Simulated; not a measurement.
# ErS, B3LYP: a self-consistent calculation at fixed positions

Program: an electronic-structure code (development build), plane waves with its own PAW datasets. The cell matches entry 1527342 of the Crystallography Open Database, at 0.975 times its volume per atom.

## Input

Lengths are in Å, energies in eV and positions fractional. Keys for the starting density, mixing and convergence are left out.

```yaml
crystal:
  lattice:
    - [0.0, 2.697833, 2.697833]
    - [2.697833, 0.0, 2.697833]
    - [2.697833, 2.697833, 0.0]
  atoms:
    - { symbol: Er, position: [0.0, 0.0, 0.0], spin: 3.0 }
    - { symbol: S, position: [0.5, 0.5, 0.5] }
kpoints:
  mp_grid: { grid: [4, 4, 4], shift: [0, 0, 0] }
magnetization:
  spin_polarized: true
scf:
  occupations: { method: fermi_dirac, width: 0.0889 }
hamiltonian:
  pseudopotentials: { kind: paw }
  xc: b3lyp
basis:
  ecutwfc: 420
```

## Result

The hybrid ran on the mesh above. Its free energy and density were then corrected to a 6×6×6 mesh, by adding the change that a BLYP run showed between the two meshes.

- Free energy: -13010.2925 eV per cell, -6505.1462 eV per atom (its zero depends on the PAW datasets)
- Valence electrons: 28
- Spin: collinear
- Total spin moment of the cell: about 3.1 μB

Electrons near each atom are the smooth valence density's integral over a sphere (radii in Å: Er 1.40, S 1.32). The spheres may overlap, only waves up to 11 Å⁻¹ are summed, and the values aren't ionic charges. The spin moments are the program's own, from other spheres that don't overlap.

| Atom | Electrons | Spin moment, μB |
|---|---|---|
| Er 1 | 19.97 | 2.97 |
| S 2 | 5.65 | 0.00 |

Long-wave Fourier components of the smooth valence density, as its integral over the cell times exp(-iG·r), in electrons:

| h k l | d, Å | Re | Im |
|---|---|---|---|
| 1 1 1 | 3.115 | 11.9 | 0.00 |
| 0 0 1 | 3.115 | 11.9 | 0.00 |
| 0 1 0 | 3.115 | 11.9 | 0.00 |
| 1 0 0 | 3.115 | 11.9 | 0.00 |
| 0 1 1 | 2.698 | 15.5 | 0.00 |
| 1 0 1 | 2.698 | 15.5 | 0.00 |
| 1 1 0 | 2.698 | 15.5 | 0.00 |
| 1 2 1 | 1.908 | 10.2 | 0.00 |
| 2 1 1 | 1.908 | 10.2 | 0.00 |
| 0 1 -1 | 1.908 | 10.2 | 0.00 |
| 1 0 -1 | 1.908 | 10.2 | 0.00 |
| 1 1 2 | 1.908 | 10.2 | 0.00 |
| 1 -1 0 | 1.908 | 10.2 | 0.00 |
| 1 2 2 | 1.627 | 7.49 | 0.00 |

This state isn't known to be the ground state. A hybrid can settle in a wrong state on a partly filled d or f shell, so these values are doubtful.
